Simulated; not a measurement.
# Li2K2Se2, PBE: a self-consistent calculation at fixed positions

Program: an electronic-structure code (development build), plane waves with its own PAW datasets. The cell is strained, with displaced atoms. It was generated, and needn't be a real material.

## Input

Lengths are in Å, energies in eV and positions fractional. Keys for the starting density, mixing and convergence are left out.

```yaml
crystal:
  lattice:
    - [4.450695, -0.011586, -0.001233]
    - [-0.011586, 4.456904, 0.006838]
    - [-0.001977, 0.010962, 7.135706]
  atoms:
    - { symbol: Li, position: [0.759927, 0.238579, 0.992522] }
    - { symbol: Li, position: [0.262335, 0.750068, 0.995761] }
    - { symbol: K, position: [0.243016, 0.249473, 0.647761] }
    - { symbol: K, position: [0.754772, 0.746004, 0.356078] }
    - { symbol: Se, position: [0.250312, 0.261421, 0.196353] }
    - { symbol: Se, position: [0.737133, 0.749, 0.807948] }
kpoints:
  mp_grid: { grid: [4, 4, 3], shift: [0.5, 0.5, 0.0] }
magnetization:
  spin_polarized: false
scf:
  occupations: { method: fermi_dirac }
  lower_state_search: "off"
hamiltonian:
  pseudopotentials: { kind: paw }
  xc: pbe
basis:
  ecutwfc: 420
```

## Result

- Free energy: -14430.3570 eV per cell, -2405.0595 eV per atom (its zero depends on the PAW datasets)
- Energy extrapolated to zero smearing: -14430.3570 eV per cell
- Valence electrons: 56
- k-points at the start of the run: 24
- Spin: not polarised

Electrons near each atom are the smooth valence density's integral over a sphere (radii in Å: Li 1.40, K 1.40, Se 1.40). The spheres may overlap, only waves up to 11 Å⁻¹ are summed, and the values aren't ionic charges.

| Atom | Electrons |
|---|---|
| Li 1 | 2.77 |
| Li 2 | 2.78 |
| K 3 | 7.88 |
| K 4 | 7.87 |
| Se 5 | 15.08 |
| Se 6 | 15.10 |

Long-wave Fourier components of the smooth valence density, as the integral over the cell of the density times exp(-iG·r), in electrons:

| h k l | d, Å | Re | Im |
|---|---|---|---|
| 0 0 1 | 7.136 | 6.05 | 0.15 |
| 0 1 0 | 4.457 | -1.03 | 0.04 |
| 1 0 0 | 4.451 | -0.66 | -0.03 |
| 0 1 1 | 3.785 | -14.0 | 1.14 |
| 1 0 -1 | 3.777 | 13.3 | 1.04 |
| 1 0 1 | 3.775 | -14.7 | -0.67 |
| 0 1 -1 | 3.775 | 13.8 | -0.70 |
| 0 0 2 | 3.568 | -17.7 | 0.88 |
| 1 -1 0 | 3.158 | 29.4 | 1.97 |
| 1 1 0 | 3.141 | -29.2 | -0.51 |
| 1 -1 -1 | 2.890 | -1.88 | 1.11 |
| 1 -1 1 | 2.885 | -2.73 | 0.81 |
| 1 1 1 | 2.877 | 4.12 | 0.09 |
| 1 1 -1 | 2.873 | 0.51 | -0.24 |

This state isn't known to be the ground state.
